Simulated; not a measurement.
# In2O6B2, PBEsol with spin-orbit coupling: a self-consistent calculation at fixed positions

Program: an electronic-structure code (development build), plane waves with its own PAW datasets. The cell is strained, with displaced atoms. It was generated, and needn't be a real material.

## Input

Lengths are in Å, energies in eV and positions fractional. Keys for the starting density, mixing and convergence are left out.

```yaml
crystal:
  lattice:
    - [2.378633, 4.171489, -0.025668]
    - [-2.388404, 4.17713, -0.02579]
    - [-2.385017, 1.362546, 5.084926]
  atoms:
    - { symbol: In, position: [0.992708, 0.997532, 0.006446] }
    - { symbol: In, position: [0.496547, 0.001428, 0.495131] }
    - { symbol: O, position: [0.966103, 0.779097, 0.753734] }
    - { symbol: O, position: [0.221108, 0.229202, 0.741027] }
    - { symbol: O, position: [0.555452, 0.472119, 0.749558] }
    - { symbol: O, position: [0.036835, 0.230873, 0.246683] }
    - { symbol: O, position: [0.761086, 0.759575, 0.256751] }
    - { symbol: O, position: [0.480279, 0.503164, 0.252032] }
    - { symbol: B, position: [0.246762, 0.494856, 0.7586] }
    - { symbol: B, position: [0.751955, 0.482646, 0.256232] }
kpoints:
  mp_grid: { grid: [5, 5, 4], shift: [0.0, 0.5, 0.0] }
magnetization:
  noncollinear: true
  spin_orbit: true
scf:
  occupations: { method: cold, width: 0.0216 }
hamiltonian:
  pseudopotentials: { kind: paw_fr }
  xc: pbesol
basis:
  ecutwfc: 420
```

## Result

- Free energy: -14729.7362 eV per cell, -1472.9736 eV per atom (its zero depends on the PAW datasets)
- Energy extrapolated to zero smearing: -14729.7362 eV per cell
- Valence electrons: 68
- k-points at the start of the run: 51
- Spin: spinor wavefunctions, with every site's spin moment under 0.01 μB

Electrons near each atom are the smooth valence density's integral over a sphere (radii in Å: In 1.40, O 0.95, B 1.15). The spheres may overlap, only waves up to 11 Å⁻¹ are summed, and the values aren't ionic charges.

| Atom | Electrons |
|---|---|
| In 1 | 11.72 |
| In 2 | 11.61 |
| O 3 | 5.92 |
| O 4 | 5.86 |
| O 5 | 5.84 |
| O 6 | 5.96 |
| O 7 | 5.91 |
| O 8 | 5.99 |
| B 9 | 5.26 |
| B 10 | 6.34 |

Long-wave Fourier components of the smooth valence density, as the integral over the cell of the density times exp(-iG·r), in electrons:

| h k l | d, Å | Re | Im |
|---|---|---|---|
| 0 0 1 | 5.093 | -0.36 | -0.74 |
| 1 1 0 | 4.039 | -0.50 | -0.83 |
| 0 1 1 | 3.993 | 1.01 | 0.44 |
| 1 0 0 | 3.986 | 1.44 | 1.37 |
| 0 1 0 | 3.652 | 6.80 | -0.93 |
| 1 0 -1 | 3.646 | 9.06 | -0.25 |
| 1 1 1 | 3.644 | 8.23 | 1.09 |
| 1 1 -1 | 2.836 | 22.3 | 0.44 |
| 0 1 2 | 2.800 | 21.4 | 0.41 |
| 1 0 1 | 2.797 | 21.0 | 1.12 |
| 0 0 2 | 2.547 | -12.9 | 0.03 |
| 0 1 -1 | 2.467 | -0.67 | 0.06 |
| 1 0 -2 | 2.465 | -0.32 | 0.29 |
| 1 1 2 | 2.451 | -0.21 | 0.54 |

This state isn't known to be the ground state.
